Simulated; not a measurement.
# Si2, r2SCAN: a self-consistent calculation at fixed positions

Program: an electronic-structure code (development build), plane waves with its own PAW datasets. The system is an isolated atom, molecule or cluster in a periodic box.

## Input

Lengths are in Å, energies in eV and positions fractional. Keys for the starting density, mixing and convergence are left out.

```yaml
crystal:
  lattice:
    - [11.831891, 0.0, 0.0]
    - [0.0, 11.458269, 0.0]
    - [0.0, 0.0, 10.575102]
  atoms:
    - { symbol: Si, position: [0.884509, 0.970052, 0.300059] }
    - { symbol: Si, position: [0.882568, 0.158511, 0.236632] }
kpoints:
  mp_grid: { grid: [1, 1, 1], shift: [0.0, 0.0, 0.0] }
magnetization:
  spin_polarized: false
scf:
  occupations: { method: methfessel_paxton, width: 0.2204 }
  lower_state_search: "off"
hamiltonian:
  pseudopotentials: { kind: paw }
  xc: r2scan
basis:
  ecutwfc: 500
```

## Result

- Free energy: -1271.4352 eV per cell, -635.7176 eV per atom (its zero depends on the PAW datasets)
- Energy extrapolated to zero smearing: -1271.3949 eV per cell
- Valence electrons: 8
- k-points at the start of the run: 1
- Spin: not polarised

Electrons near each atom are the smooth valence density's integral over a sphere (radii in Å: Si 1.40). The spheres may overlap, only waves up to 11 Å⁻¹ are summed, and the values aren't ionic charges.

| Atom | Electrons |
|---|---|
| Si 1 | 2.86 |
| Si 2 | 2.86 |

Long-wave Fourier components of the smooth valence density, as its integral over the cell times exp(-iG·r), in electrons:

| h k l | d, Å | Re | Im |
|---|---|---|---|
| 1 0 0 | 11.832 | 5.44 | 4.89 |
| 0 1 0 | 11.458 | 5.53 | -2.36 |
| 0 0 1 | 10.575 | -0.81 | -6.97 |
| 1 1 0 | 8.231 | 5.23 | 1.78 |
| 1 -1 0 | 8.231 | 2.31 | 4.97 |
| 1 0 1 | 7.885 | 3.71 | -5.23 |
| 1 0 -1 | 7.885 | -4.82 | 4.26 |
| 0 1 1 | 7.771 | -2.98 | -5.22 |
| 0 1 -1 | 7.771 | 1.30 | 4.37 |
| 1 1 1 | 6.495 | 1.16 | -5.40 |
| 1 1 -1 | 6.495 | -1.80 | 3.79 |
| 1 -1 1 | 6.495 | 3.53 | -2.17 |
| 1 -1 -1 | 6.495 | -5.22 | 1.73 |
| 2 0 0 | 5.916 | 0.60 | 5.60 |

This state isn't known to be the ground state.
